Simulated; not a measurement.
# CaSnCu2S4, LDA with spin-orbit coupling: a self-consistent calculation at fixed positions

Program: an electronic-structure code (development build), plane waves with its own PAW datasets. The cell is a known structure type with other elements put in, at an estimated volume. It was generated, and needn't be a real material.

## Input

Lengths are in Å, energies in eV and positions fractional. Keys for the starting density, mixing and convergence are left out.

```yaml
crystal:
  lattice:
    - [0.0, 5.844707, 0.0]
    - [5.844707, 0.0, 0.0]
    - [2.922353, 2.922353, -5.579964]
  atoms:
    - { symbol: Ca, position: [0.0, 0.0, 0.0] }
    - { symbol: Sn, position: [0.5, 0.5, 0.0] }
    - { symbol: Cu, position: [0.25, 0.75, 0.5], spin: 1, spin_axis: [0.42086, 0.42086, -0.80359] }
    - { symbol: Cu, position: [0.75, 0.25, 0.5], spin: 1, spin_axis: [0.42086, 0.42086, -0.80359] }
    - { symbol: S, position: [0.377, 0.377, 0.736] }
    - { symbol: S, position: [0.623, 0.113, 0.264] }
    - { symbol: S, position: [0.887, 0.887, 0.736] }
    - { symbol: S, position: [0.113, 0.623, 0.264] }
kpoints:
  mp_grid: { grid: [4, 4, 3], shift: [0.5, 0.5, 0.0] }
magnetization:
  noncollinear: true
  spin_orbit: true
scf:
  occupations: { method: cold, width: 0.0592 }
hamiltonian:
  pseudopotentials: { kind: paw_fr }
  xc: lda
basis:
  ecutwfc: 420
```

## Result

- Free energy: -24248.8247 eV per cell, -3031.1031 eV per atom (its zero depends on the PAW datasets)
- Energy extrapolated to zero smearing: -24248.8247 eV per cell
- Valence electrons: 86
- k-points at the start of the run: 26
- Spin: spinor wavefunctions, with every site's spin moment under 0.01 μB

Electrons near each atom are the smooth valence density's integral over a sphere (radii in Å: Ca 1.40, Sn 1.40, Cu 1.40, S 1.32). The spheres may overlap, only waves up to 11 Å⁻¹ are summed, and the values aren't ionic charges.

| Atom | Electrons |
|---|---|
| Ca 1 | 8.81 |
| Sn 2 | 12.16 |
| Cu 3 | 18.38 |
| Cu 4 | 18.38 |
| S 5 | 5.31 |
| S 6 | 5.31 |
| S 7 | 5.31 |
| S 8 | 5.31 |

Long-wave Fourier components of the smooth valence density, as its integral over the cell times exp(-iG·r), in electrons:

| h k l | d, Å | Re | Im |
|---|---|---|---|
| 0 0 1 | 5.580 | -16.9 | 0.00 |
| 0 1 0 | 5.178 | -2.93 | 0.00 |
| 1 0 0 | 5.178 | -2.93 | 0.00 |
| 0 1 1 | 5.178 | -2.93 | 0.00 |
| 1 0 1 | 5.178 | -2.93 | 0.00 |
| 1 -1 0 | 4.133 | -15.6 | 0.00 |
| 1 1 1 | 4.133 | -15.6 | 0.00 |
| 1 1 0 | 3.321 | 45.2 | 12.3 |
| 1 -1 1 | 3.321 | 45.2 | 12.3 |
| 1 -1 -1 | 3.321 | 45.2 | -12.3 |
| 1 1 2 | 3.321 | 45.2 | -12.3 |
| 0 1 -1 | 3.138 | -2.68 | 0.00 |
| 1 0 -1 | 3.138 | -2.68 | 0.00 |
| 0 1 2 | 3.138 | -2.68 | 0.00 |

This state isn't known to be the ground state.
